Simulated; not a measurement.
# O2, PBE: a self-consistent calculation at fixed positions

Program: an electronic-structure code (development build), plane waves with its own PAW datasets. The system is an isolated atom, molecule or cluster in a periodic box.

## Input

Lengths are in Å, energies in eV and positions fractional. Keys for the starting density, mixing and convergence are left out.

```yaml
crystal:
  lattice:
    - [6.578371, 0.0, 0.0]
    - [0.0, 8.559964, 0.0]
    - [0.0, 0.0, 6.148855]
  atoms:
    - { symbol: O, position: [0.008207, 0.492156, 0.892317] }
    - { symbol: O, position: [0.870171, 0.350476, 0.896247] }
kpoints:
  mp_grid: { grid: [1, 1, 1], shift: [0.0, 0.0, 0.0] }
magnetization:
  spin_polarized: false
scf:
  occupations: { method: fermi_dirac }
  lower_state_search: "off"
hamiltonian:
  pseudopotentials: { kind: paw }
  xc: pbe
basis:
  ecutwfc: 420
```

## Result

- Free energy: -1127.4255 eV per cell, -563.7128 eV per atom (its zero depends on the PAW datasets)
- Energy extrapolated to zero smearing: -1127.2869 eV per cell
- Valence electrons: 12
- k-points at the start of the run: 1
- Spin: not polarised

Electrons near each atom are the smooth valence density's integral over a sphere (radii in Å: O 0.95). The spheres may overlap, only waves up to 11 Å⁻¹ are summed, and the values aren't ionic charges.

| Atom | Electrons |
|---|---|
| O 1 | 5.25 |
| O 2 | 5.25 |

Long-wave Fourier components of the smooth valence density, as its integral over the cell times exp(-iG·r), in electrons:

| h k l | d, Å | Re | Im |
|---|---|---|---|
| 0 1 0 | 8.560 | -9.10 | -4.90 |
| 1 0 0 | 6.578 | 9.33 | 3.75 |
| 0 0 1 | 6.149 | 8.61 | 6.74 |
| 1 1 0 | 5.216 | -4.33 | -5.20 |
| 1 -1 0 | 5.216 | -10.5 | 1.18 |
| 0 1 1 | 4.994 | -3.80 | -8.70 |
| 0 1 -1 | 4.994 | -9.24 | 1.59 |
| 1 0 1 | 4.492 | 4.63 | 8.00 |
| 1 0 -1 | 4.492 | 8.78 | -2.54 |
| 0 2 0 | 4.280 | 3.46 | 5.25 |
| 1 1 1 | 3.978 | -0.19 | -6.29 |
| 1 1 -1 | 3.978 | -5.97 | -1.29 |
| 1 -1 1 | 3.978 | -8.23 | -5.07 |
| 1 -1 -1 | 3.978 | -6.90 | 6.78 |

This state isn't known to be the ground state.
